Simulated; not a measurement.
# Bi2Cd2I2Se4, a composed functional: a self-consistent calculation at fixed positions

Program: an electronic-structure code (development build), plane waves with its own PAW datasets. The cell is strained, with displaced atoms. It was generated, and needn't be a real material.

## Input

Lengths are in Å, energies in eV and positions fractional. Keys for the starting density, mixing and convergence are left out.

```yaml
crystal:
  lattice:
    - [-0.037142, 4.189164, 0.002444]
    - [6.773486, -2.155092, 0.013982]
    - [0.132151, -0.007328, -9.72083]
  atoms:
    - { symbol: Bi, position: [0.31425, 0.567923, 0.30874] }
    - { symbol: Bi, position: [0.743038, 0.456816, 0.684685] }
    - { symbol: Cd, position: [0.029337, 0.979273, 0.504501] }
    - { symbol: Cd, position: [0.988126, 0.00012, 0.994531] }
    - { symbol: I, position: [0.346339, 0.717443, 0.929398] }
    - { symbol: I, position: [0.656978, 0.277759, 0.07041] }
    - { symbol: Se, position: [0.930483, 0.835423, 0.265868] }
    - { symbol: Se, position: [0.071745, 0.160485, 0.730623] }
    - { symbol: Se, position: [0.351726, 0.712868, 0.568445] }
    - { symbol: Se, position: [0.67022, 0.320559, 0.444041] }
kpoints:
  mp_grid: { grid: [5, 3, 2], shift: [0.0, 0.5, 0.5] }
magnetization:
  spin_polarized: false
scf:
  occupations: { method: fermi_dirac }
  lower_state_search: "off"
hamiltonian:
  pseudopotentials: { kind: paw }
  xc: { exchange: { b88: 0.26, rpw86: 0.74 }, correlation: pbe }
basis:
  ecutwfc: 420
```

## Result

- Free energy: -78637.1390 eV per cell, -7863.7139 eV per atom (its zero depends on the PAW datasets)
- Energy extrapolated to zero smearing: -78637.1389 eV per cell
- Valence electrons: 168
- k-points at the start of the run: 15
- Spin: not polarised

Electrons near each atom are the smooth valence density's integral over a sphere (radii in Å: Bi 1.40, Cd 1.40, I 1.40, Se 1.40). The spheres may overlap, only waves up to 11 Å⁻¹ are summed, and the values aren't ionic charges.

| Atom | Electrons |
|---|---|
| Bi 1 | 12.72 |
| Bi 2 | 12.76 |
| Cd 3 | 18.77 |
| Cd 4 | 18.66 |
| I 5 | 15.13 |
| I 6 | 15.12 |
| Se 7 | 15.10 |
| Se 8 | 15.04 |
| Se 9 | 15.09 |
| Se 10 | 15.11 |

Long-wave Fourier components of the smooth valence density, as its integral over the cell times exp(-iG·r), in electrons:

| h k l | d, Å | Re | Im |
|---|---|---|---|
| 0 0 1 | 9.721 | -13.3 | 2.07 |
| 0 1 0 | 6.754 | 12.2 | 5.29 |
| 0 1 1 | 5.576 | 20.1 | -1.61 |
| 0 1 -1 | 5.517 | 1.55 | -4.63 |
| 0 0 2 | 4.861 | 27.5 | -2.51 |
| 1 -1 0 | 4.021 | 16.1 | -3.97 |
| 1 0 0 | 3.981 | 21.9 | 0.05 |
| 0 1 2 | 3.966 | 10.9 | -1.07 |
| 0 1 -2 | 3.924 | 33.5 | 0.60 |
| 1 -1 -1 | 3.722 | 8.51 | 8.40 |
| 1 -1 1 | 3.710 | -12.4 | 5.95 |
| 1 0 1 | 3.687 | 9.35 | 5.15 |
| 1 0 -1 | 3.681 | -10.5 | -0.38 |
| 0 2 0 | 3.377 | -7.46 | 4.50 |

This state isn't known to be the ground state.
